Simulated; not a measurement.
# Sr2Cu3S2O2, r2SCAN: a self-consistent calculation at fixed positions

Program: an electronic-structure code (development build), plane waves with its own PAW datasets. The cell matches entry 1521705 of the Crystallography Open Database, at 1.026 times its volume per atom.

## Input

Lengths are in Å, energies in eV and positions fractional. Keys for the starting density, mixing and convergence are left out.

```yaml
crystal:
  lattice:
    - [0.0, 3.95498, 0.0]
    - [3.95498, 0.0, 0.0]
    - [1.97749, 1.97749, -9.190031]
  atoms:
    - { symbol: Sr, position: [0.5921, 0.5921, 0.8158] }
    - { symbol: Sr, position: [0.4079, 0.4079, 0.1842] }
    - { symbol: Cu, position: [0.0, 0.0, 0.0] }
    - { symbol: S, position: [0.171, 0.171, 0.658] }
    - { symbol: S, position: [0.829, 0.829, 0.342] }
    - { symbol: Cu, position: [0.25, 0.75, 0.5] }
    - { symbol: Cu, position: [0.75, 0.25, 0.5] }
    - { symbol: O, position: [0.0, 0.5, 0.0] }
    - { symbol: O, position: [0.5, 0.0, 0.0] }
kpoints:
  mp_grid: { grid: [5, 5, 2], shift: [0.5, 0.5, 0.5] }
magnetization:
  spin_polarized: false
scf:
  occupations: { method: fermi_dirac }
  lower_state_search: "off"
hamiltonian:
  pseudopotentials: { kind: paw }
  xc: r2scan
basis:
  ecutwfc: 500
```

## Result

- Free energy: -29961.1890 eV per cell, -3329.0210 eV per atom (its zero depends on the PAW datasets)
- Energy extrapolated to zero smearing: -29961.1542 eV per cell
- Valence electrons: 101
- k-points at the start of the run: 15
- Spin: not polarised

Electrons near each atom are the smooth valence density's integral over a sphere (radii in Å: Sr 1.40, Cu 1.40, S 1.32, O 0.95). The spheres may overlap, only waves up to 11 Å⁻¹ are summed, and the values aren't ionic charges.

| Atom | Electrons |
|---|---|
| Sr 1 | 8.08 |
| Sr 2 | 8.08 |
| Cu 3 | 18.95 |
| S 4 | 5.45 |
| S 5 | 5.45 |
| Cu 6 | 18.50 |
| Cu 7 | 18.50 |
| O 8 | 5.71 |
| O 9 | 5.71 |

Long-wave Fourier components of the smooth valence density, as its integral over the cell times exp(-iG·r), in electrons:

| h k l | d, Å | Re | Im |
|---|---|---|---|
| 0 0 1 | 9.190 | -5.46 | 0.00 |
| 0 0 2 | 4.595 | 48.4 | 0.00 |
| 0 1 0 | 3.866 | 9.43 | 0.00 |
| 0 1 1 | 3.866 | 9.43 | 0.00 |
| 1 0 0 | 3.866 | 9.43 | 0.00 |
| 1 0 1 | 3.866 | 9.43 | 0.00 |
| 0 1 2 | 3.323 | 10.6 | 0.00 |
| 0 1 -1 | 3.323 | 10.6 | 0.00 |
| 1 0 2 | 3.323 | 10.6 | 0.00 |
| 1 0 -1 | 3.323 | 10.6 | 0.00 |
| 0 0 3 | 3.063 | -9.20 | 0.00 |
| 1 1 1 | 2.797 | -9.75 | 0.00 |
| 1 -1 0 | 2.797 | -9.75 | 0.00 |
| 0 1 3 | 2.693 | 24.1 | 0.00 |

This state isn't known to be the ground state.
